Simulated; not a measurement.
# Ba2VN2, r2SCANh: a self-consistent calculation at fixed positions

Program: an electronic-structure code (development build), plane waves with its own PAW datasets. The cell is a known structure type with other elements put in, at an estimated volume. It was generated, and needn't be a real material.

## Input

Lengths are in Å, energies in eV and positions fractional. Keys for the starting density, mixing and convergence are left out.

```yaml
crystal:
  lattice:
    - [0.0, 4.179117, 0.0]
    - [4.179117, 0.0, 0.0]
    - [2.089559, 2.089559, -6.570132]
  atoms:
    - { symbol: Ba, position: [0.3443, 0.3443, 0.3114] }
    - { symbol: Ba, position: [0.6557, 0.6557, 0.6886] }
    - { symbol: V, position: [0.0, 0.0, 0.0], spin: 2.0 }
    - { symbol: "N", position: [0.1411, 0.1411, 0.7178] }
    - { symbol: "N", position: [0.8589, 0.8589, 0.2822] }
kpoints:
  mp_grid: { grid: [3, 3, 2], shift: [0, 0, 0] }
magnetization:
  spin_polarized: true
scf:
  occupations: { method: fermi_dirac }
hamiltonian:
  pseudopotentials: { kind: paw }
  xc: r2scanh
basis:
  ecutwfc: 500
```

## Result

The hybrid ran on the mesh above. Its free energy and density were then corrected to a 5×5×3 mesh, by adding the change that an r2SCAN run showed between the two meshes.

- Free energy: -15618.0081 eV per cell, -3123.6016 eV per atom (its zero depends on the PAW datasets)
- Valence electrons: 43
- k-points at the start of the run: 8
- Spin: collinear
- Total spin moment of the cell: about 2.3 μB

Electrons near each atom are the smooth valence density's integral over a sphere (radii in Å: Ba 1.40, V 1.40, N 1.02). The spheres may overlap, only waves up to 11 Å⁻¹ are summed, and the values aren't ionic charges. The spin moments are the program's own, from other spheres that don't overlap.

| Atom | Electrons | Spin moment, μB |
|---|---|---|
| Ba 1 | 7.40 | 0.04 |
| Ba 2 | 7.40 | 0.04 |
| V 3 | 12.63 | 1.54 |
| N 4 | 4.82 | -0.12 |
| N 5 | 4.82 | -0.12 |

Long-wave Fourier components of the smooth valence density, as its integral over the cell times exp(-iG·r), in electrons:

| h k l | d, Å | Re | Im |
|---|---|---|---|
| 0 0 1 | 6.570 | 3.91 | 0.00 |
| 0 1 0 | 3.983 | 9.42 | 0.00 |
| 0 1 1 | 3.983 | 9.42 | 0.00 |
| 1 0 0 | 3.983 | 9.42 | 0.00 |
| 1 0 1 | 3.983 | 9.42 | 0.00 |
| 0 0 2 | 3.285 | -4.16 | 0.00 |
| 0 1 2 | 3.024 | 8.82 | 0.00 |
| 0 1 -1 | 3.024 | 8.82 | 0.00 |
| 1 0 2 | 3.024 | 8.82 | 0.00 |
| 1 0 -1 | 3.024 | 8.82 | 0.00 |
| 1 1 1 | 2.955 | 21.9 | 0.00 |
| 1 -1 0 | 2.955 | 21.9 | 0.00 |
| 1 1 0 | 2.695 | 4.16 | 0.00 |
| 1 1 2 | 2.695 | 4.16 | 0.00 |

This state isn't known to be the ground state. A hybrid can settle in a wrong state on a partly filled d or f shell, so these values are doubtful.
